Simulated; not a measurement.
# Dy2Ir2Mo2O2, a composed functional: a self-consistent calculation at fixed positions

Program: an electronic-structure code (development build), plane waves with its own PAW datasets. The cell is a known structure type with other elements put in, at an estimated volume. It was generated, and needn't be a real material.

## Input

Lengths are in Å, energies in eV and positions fractional. Keys for the starting density, mixing and convergence are left out.

```yaml
crystal:
  lattice:
    - [3.982333, 0.0, 0.0]
    - [0.0, 3.982333, 0.0]
    - [0.0, 0.0, 7.962842]
  atoms:
    - { symbol: Dy, position: [0.25, 0.25, 0.13157] }
    - { symbol: Dy, position: [0.75, 0.75, 0.86843] }
    - { symbol: Ir, position: [0.75, 0.25, 0.5] }
    - { symbol: Ir, position: [0.25, 0.75, 0.5] }
    - { symbol: Mo, position: [0.25, 0.25, 0.66747] }
    - { symbol: Mo, position: [0.75, 0.75, 0.33253] }
    - { symbol: O, position: [0.75, 0.25, 0.0] }
    - { symbol: O, position: [0.25, 0.75, 0.0] }
kpoints:
  mp_grid: { grid: [5, 5, 3], shift: [0.0, 0.0, 0.5] }
magnetization:
  spin_polarized: false
scf:
  occupations: { method: gaussian, width: 0.0216 }
  lower_state_search: standard
hamiltonian:
  pseudopotentials: { kind: paw }
  xc: { exchange: r2scan, correlation: pbe }
basis:
  ecutwfc: 500
```

## Result

- Free energy: -56189.9752 eV per cell, -7023.7469 eV per atom (its zero depends on the PAW datasets)
- Valence electrons: 114
- Spin: not polarised

Electrons near each atom are the smooth valence density's integral over a sphere (radii in Å: Dy 1.40, Ir 1.40, Mo 1.40, O 0.95). The spheres may overlap, only waves up to 11 Å⁻¹ are summed, and the values aren't ionic charges.

| Atom | Electrons |
|---|---|
| Dy 1 | 18.01 |
| Dy 2 | 18.01 |
| Ir 3 | 16.60 |
| Ir 4 | 16.60 |
| Mo 5 | 13.26 |
| Mo 6 | 13.26 |
| O 7 | 5.77 |
| O 8 | 5.77 |

Long-wave Fourier components of the smooth valence density, as its integral over the cell times exp(-iG·r), in electrons:

| h k l | d, Å | Re | Im |
|---|---|---|---|
| 0 0 1 | 7.963 | -7.48 | 0.00 |
| 0 0 2 | 3.981 | 22.8 | 0.00 |
| 0 1 1 | 3.562 | -5.14 | -0.03 |
| 0 1 -1 | 3.562 | 5.14 | 0.03 |
| 1 0 1 | 3.562 | -5.14 | -0.03 |
| 1 0 -1 | 3.562 | 5.14 | 0.03 |
| 1 1 0 | 2.816 | -11.0 | -0.03 |
| 1 -1 0 | 2.816 | 11.0 | 0.00 |
| 0 1 2 | 2.816 | -36.6 | -0.04 |
| 0 1 -2 | 2.816 | 36.6 | 0.04 |
| 1 0 2 | 2.816 | -36.6 | -0.04 |
| 1 0 -2 | 2.816 | 36.6 | 0.04 |
| 1 1 1 | 2.655 | -17.9 | -0.01 |
| 1 1 -1 | 2.655 | -17.9 | -0.01 |

This state isn't known to be the ground state.
